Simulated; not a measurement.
# Cs2Sm2S4, r2SCAN: a self-consistent calculation at fixed positions

Program: an electronic-structure code (development build), plane waves with its own PAW datasets. The cell is a known structure type with other elements put in, at an estimated volume. It was generated, and needn't be a real material.

## Input

Lengths are in Å, energies in eV and positions fractional. Keys for the starting density, mixing and convergence are left out.

```yaml
crystal:
  lattice:
    - [2.03369273, 3.52245396, 0.0]
    - [-4.06738546, 7.04490792, 0.0]
    - [-2.03369273, 1.17414803, 7.91656357]
  atoms:
    - { symbol: Cs, position: [0.0, 0.0, 0.0], spin: 0.0 }
    - { symbol: Cs, position: [0.0, 0.5, 0.0], spin: 0.0 }
    - { symbol: Sm, position: [0.5, 0.0, 0.5], spin: 5.0 }
    - { symbol: Sm, position: [0.5, 0.5, 0.5], spin: 5.0 }
    - { symbol: S, position: [0.2336, 0.2664, 0.7008], spin: 0.0 }
    - { symbol: S, position: [0.2336, 0.7664, 0.7008], spin: 0.0 }
    - { symbol: S, position: [0.7664, 0.2336, 0.2992], spin: 0.0 }
    - { symbol: S, position: [0.7664, 0.7336, 0.2992], spin: 0.0 }
kpoints:
  mp_grid: { grid: [5, 3, 3], shift: [0.5, 0.5, 0.0] }
magnetization:
  spin_polarized: true
scf:
  occupations: { method: fermi_dirac }
hamiltonian:
  pseudopotentials: { kind: paw }
  xc: r2scan
basis:
  ecutwfc: 500
```

## Result

- Free energy: -31526.9708 eV per cell, -3940.8714 eV per atom (its zero depends on the PAW datasets)
- Energy extrapolated to zero smearing: -31526.9589 eV per cell
- Valence electrons: 74
- k-points at the start of the run: 23 (the crystal's symmetry wasn't imposed)
- Spin: collinear
- Total spin moment of the cell: about 10.0 μB

Electrons near each atom are the smooth valence density's integral over a sphere (radii in Å: Cs 1.40, Sm 1.40, S 1.32). The spheres may overlap, only waves up to 11 Å⁻¹ are summed, and the values aren't ionic charges. The spin moments are the program's own, from other spheres that don't overlap.

| Atom | Electrons | Spin moment, μB |
|---|---|---|
| Cs 1 | 6.73 | -0.01 |
| Cs 2 | 6.73 | -0.01 |
| Sm 3 | 13.58 | 5.16 |
| Sm 4 | 13.58 | 5.17 |
| S 5 | 5.39 | -0.12 |
| S 6 | 5.40 | -0.10 |
| S 7 | 5.40 | -0.10 |
| S 8 | 5.39 | -0.12 |

Long-wave Fourier components of the smooth valence density, as its integral over the cell times exp(-iG·r), in electrons:

| h k l | d, Å | Re | Im |
|---|---|---|---|
| 0 0 1 | 7.917 | -20.2 | 0.00 |
| 0 0 2 | 3.958 | 17.9 | 0.00 |
| 0 2 1 | 3.484 | -10.3 | 0.00 |
| 1 0 0 | 3.484 | -10.3 | 0.00 |
| 1 2 0 | 3.484 | -10.3 | 0.00 |
| 0 2 0 | 3.377 | 13.8 | 0.00 |
| 1 0 -1 | 3.377 | 13.8 | 0.00 |
| 1 2 1 | 3.377 | 13.8 | 0.00 |
| 0 2 2 | 3.029 | 33.6 | 0.00 |
| 1 0 1 | 3.029 | 33.6 | 0.00 |
| 1 2 -1 | 3.029 | 33.7 | 0.00 |
| 0 2 -1 | 2.829 | -6.27 | 0.00 |
| 1 0 -2 | 2.829 | -6.27 | 0.00 |
| 1 2 2 | 2.829 | -6.28 | 0.00 |

This state isn't known to be the ground state. An open f shell has many self-consistent states, and a run often ends in a higher one.
